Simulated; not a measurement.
# Pt3Sb4, r2SCAN: a self-consistent calculation at fixed positions

Program: an electronic-structure code (development build), plane waves with its own PAW datasets. The cell is a crystal's, with a point defect. It was generated, and needn't be a real material.

## Input

Lengths are in Å, energies in eV and positions fractional. Keys for the starting density, mixing and convergence are left out.

```yaml
crystal:
  lattice:
    - [6.26583, 3.579675, 0.012816]
    - [-2.094538, 3.589943, 0.009521]
    - [0.002187, 0.015859, 5.515928]
  atoms:
    - { symbol: Pt, position: [0.495572, 0.499729, 0.007266] }
    - { symbol: Pt, position: [0.998236, 0.018187, 0.496458] }
    - { symbol: Pt, position: [0.499658, 0.476963, 0.49414] }
    - { symbol: Sb, position: [0.173065, 0.504727, 0.230965] }
    - { symbol: Sb, position: [0.66616, 0.011689, 0.260018] }
    - { symbol: Sb, position: [0.327651, 0.020547, 0.744035] }
    - { symbol: Sb, position: [0.833712, 0.493531, 0.74561] }
kpoints:
  mp_grid: { grid: [3, 4, 3], shift: [0.0, 0.0, 0.5] }
magnetization:
  spin_polarized: false
scf:
  occupations: { method: cold, width: 0.1748 }
  lower_state_search: "off"
hamiltonian:
  pseudopotentials: { kind: paw }
  xc: r2scan
basis:
  ecutwfc: 500
```

## Result

- Free energy: -63609.2219 eV per cell, -9087.0317 eV per atom (its zero depends on the PAW datasets)
- Energy extrapolated to zero smearing: -63609.2233 eV per cell
- Valence electrons: 114
- k-points at the start of the run: 19
- Spin: not polarised

Electrons near each atom are the smooth valence density's integral over a sphere (radii in Å: Pt 1.40, Sb 1.40). The spheres may overlap, only waves up to 11 Å⁻¹ are summed, and the values aren't ionic charges.

| Atom | Electrons |
|---|---|
| Pt 1 | 17.14 |
| Pt 2 | 17.03 |
| Pt 3 | 17.20 |
| Sb 4 | 13.05 |
| Sb 5 | 13.11 |
| Sb 6 | 13.09 |
| Sb 7 | 13.03 |

Long-wave Fourier components of the smooth valence density, as its integral over the cell times exp(-iG·r), in electrons:

| h k l | d, Å | Re | Im |
|---|---|---|---|
| 1 0 0 | 7.216 | -16.4 | -0.84 |
| 0 0 1 | 5.516 | -15.5 | -1.51 |
| 1 0 1 | 4.390 | -13.0 | -0.54 |
| 1 0 -1 | 4.375 | -13.0 | -3.90 |
| 0 1 0 | 4.156 | -13.7 | -5.92 |
| 1 -1 0 | 3.616 | 17.9 | -0.75 |
| 2 0 0 | 3.608 | 16.4 | 1.09 |
| 1 1 0 | 3.587 | 18.1 | 1.91 |
| 0 1 1 | 3.327 | -12.7 | 3.83 |
| 0 1 -1 | 3.312 | -14.8 | 2.57 |
| 1 -1 -1 | 3.027 | -41.5 | 1.15 |
| 2 0 1 | 3.024 | -40.9 | -1.68 |
| 1 -1 1 | 3.021 | 20.1 | 1.77 |
| 1 1 1 | 3.015 | 20.3 | -1.89 |

This state isn't known to be the ground state.
